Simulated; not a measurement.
# Ga3Mg3La3, PBE: a self-consistent calculation at fixed positions

Program: an electronic-structure code (development build), plane waves with its own PAW datasets. The cell is strained, with displaced atoms. It was generated, and needn't be a real material.

## Input

Lengths are in Å, energies in eV and positions fractional. Keys for the starting density, mixing and convergence are left out.

```yaml
crystal:
  lattice:
    - [7.582897, 0.225407, 0.006381]
    - [-3.59624, 6.229285, 0.051095]
    - [0.003858, 0.037897, 4.499016]
  atoms:
    - { symbol: Ga, position: [0.338493, 0.672008, 0.499503] }
    - { symbol: Ga, position: [0.666367, 0.330573, 0.506487] }
    - { symbol: Ga, position: [0.99516, 0.998818, 0.007998] }
    - { symbol: Mg, position: [0.237851, 0.992914, 0.505181] }
    - { symbol: Mg, position: [0.759063, 0.762066, 0.508412] }
    - { symbol: Mg, position: [0.002751, 0.248232, 0.512518] }
    - { symbol: La, position: [0.586143, 0.002436, 0.011063] }
    - { symbol: La, position: [0.420585, 0.417595, 0.994701] }
    - { symbol: La, position: [0.000474, 0.576381, 0.994107] }
kpoints:
  mp_grid: { grid: [3, 3, 4], shift: [0.0, 0.0, 0.5] }
magnetization:
  spin_polarized: false
scf:
  occupations: { method: fermi_dirac }
  lower_state_search: "off"
hamiltonian:
  pseudopotentials: { kind: paw }
  xc: pbe
basis:
  ecutwfc: 420
```

## Result

- Free energy: -35874.8608 eV per cell, -3986.0956 eV per atom (its zero depends on the PAW datasets)
- Energy extrapolated to zero smearing: -35874.7958 eV per cell
- Valence electrons: 102
- k-points at the start of the run: 18
- Spin: not polarised

Electrons near each atom are the smooth valence density's integral over a sphere (radii in Å: Ga 1.40, Mg 1.40, La 1.40). The spheres may overlap, only waves up to 11 Å⁻¹ are summed, and the values aren't ionic charges.

| Atom | Electrons |
|---|---|
| Ga 1 | 12.13 |
| Ga 2 | 12.12 |
| Ga 3 | 12.09 |
| Mg 4 | 8.97 |
| Mg 5 | 8.97 |
| Mg 6 | 9.00 |
| La 7 | 8.28 |
| La 8 | 8.26 |
| La 9 | 8.25 |

Long-wave Fourier components of the smooth valence density, as its integral over the cell times exp(-iG·r), in electrons:

| h k l | d, Å | Re | Im |
|---|---|---|---|
| 1 0 0 | 6.679 | 3.53 | 0.71 |
| 1 -1 0 | 6.333 | 2.92 | 0.74 |
| 0 1 0 | 6.333 | 3.85 | 0.14 |
| 0 0 1 | 4.498 | -15.7 | 1.24 |
| 2 -1 0 | 3.786 | 16.5 | 4.83 |
| 1 1 0 | 3.786 | 17.2 | -4.33 |
| 1 0 1 | 3.748 | 7.59 | 0.80 |
| 1 0 -1 | 3.715 | 8.05 | 0.15 |
| 0 1 1 | 3.697 | 7.88 | -1.73 |
| 1 -1 -1 | 3.681 | 7.80 | 0.08 |
| 1 -1 1 | 3.654 | 8.41 | 0.20 |
| 0 1 -1 | 3.639 | 6.70 | 0.52 |
| 1 -2 0 | 3.596 | 17.0 | -5.27 |
| 2 0 0 | 3.340 | 2.65 | 0.09 |

This state isn't known to be the ground state.
